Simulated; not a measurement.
# Br6B2, r2SCAN50: a self-consistent calculation at fixed positions

Program: an electronic-structure code (development build), plane waves with its own PAW datasets. The cell is strained, with displaced atoms. It was generated, and needn't be a real material.

## Input

Lengths are in Å, energies in eV and positions fractional. Keys for the starting density, mixing and convergence are left out.

```yaml
crystal:
  lattice:
    - [6.519411, 0.079042, 0.016498]
    - [-3.191253, 5.452756, -0.026768]
    - [0.017677, -0.022913, 6.851977]
  atoms:
    - { symbol: Br, position: [0.317812, 0.992201, 0.266294] }
    - { symbol: Br, position: [0.348869, 0.385587, 0.751757] }
    - { symbol: Br, position: [0.996441, 0.318189, 0.229472] }
    - { symbol: Br, position: [0.715839, 0.017725, 0.738881] }
    - { symbol: Br, position: [0.653642, 0.659324, 0.267486] }
    - { symbol: Br, position: [0.010163, 0.654258, 0.773854] }
    - { symbol: B, position: [0.314937, 0.679411, 0.236665] }
    - { symbol: B, position: [0.679335, 0.317043, 0.751028] }
kpoints:
  mp_grid: { grid: [2, 2, 2], shift: [0, 0, 0] }
magnetization:
  spin_polarized: false
scf:
  occupations: { method: fermi_dirac }
hamiltonian:
  pseudopotentials: { kind: paw }
  xc: r2scan50
basis:
  ecutwfc: 500
```

## Result

The hybrid ran on the mesh above. Its free energy and density were then corrected to a 3×4×3 mesh, by adding the change that an r2SCAN run showed between the two meshes.

- Free energy: -17064.1102 eV per cell, -2133.0138 eV per atom (its zero depends on the PAW datasets)
- Valence electrons: 48
- k-points at the start of the run: 8
- Spin: not polarised

Electrons near each atom are the smooth valence density's integral over a sphere (radii in Å: Br 1.40, B 1.15). The spheres may overlap, only waves up to 11 Å⁻¹ are summed, and the values aren't ionic charges.

| Atom | Electrons |
|---|---|
| Br 1 | 6.10 |
| Br 2 | 5.93 |
| Br 3 | 6.01 |
| Br 4 | 6.07 |
| Br 5 | 5.99 |
| Br 6 | 6.03 |
| B 7 | 2.28 |
| B 8 | 2.21 |

Long-wave Fourier components of the smooth valence density, as its integral over the cell times exp(-iG·r), in electrons:

| h k l | d, Å | Re | Im |
|---|---|---|---|
| 0 0 1 | 6.852 | 0.26 | 0.03 |
| 1 0 0 | 5.667 | -0.52 | 0.16 |
| 1 -1 0 | 5.545 | -1.84 | 2.38 |
| 0 1 0 | 5.491 | -3.38 | 0.16 |
| 1 0 1 | 4.369 | -2.11 | 0.29 |
| 1 0 -1 | 4.364 | 5.61 | -1.21 |
| 1 -1 1 | 4.327 | 0.24 | -0.10 |
| 0 1 -1 | 4.299 | -4.17 | 1.28 |
| 1 -1 -1 | 4.294 | -1.94 | 0.40 |
| 0 1 1 | 4.271 | 1.66 | -1.91 |
| 0 0 2 | 3.426 | -23.0 | 0.97 |
| 2 -1 0 | 3.259 | -9.40 | 0.85 |
| 1 1 0 | 3.226 | -3.66 | 0.17 |
| 1 -2 0 | 3.159 | -8.03 | -0.51 |

This state isn't known to be the ground state.
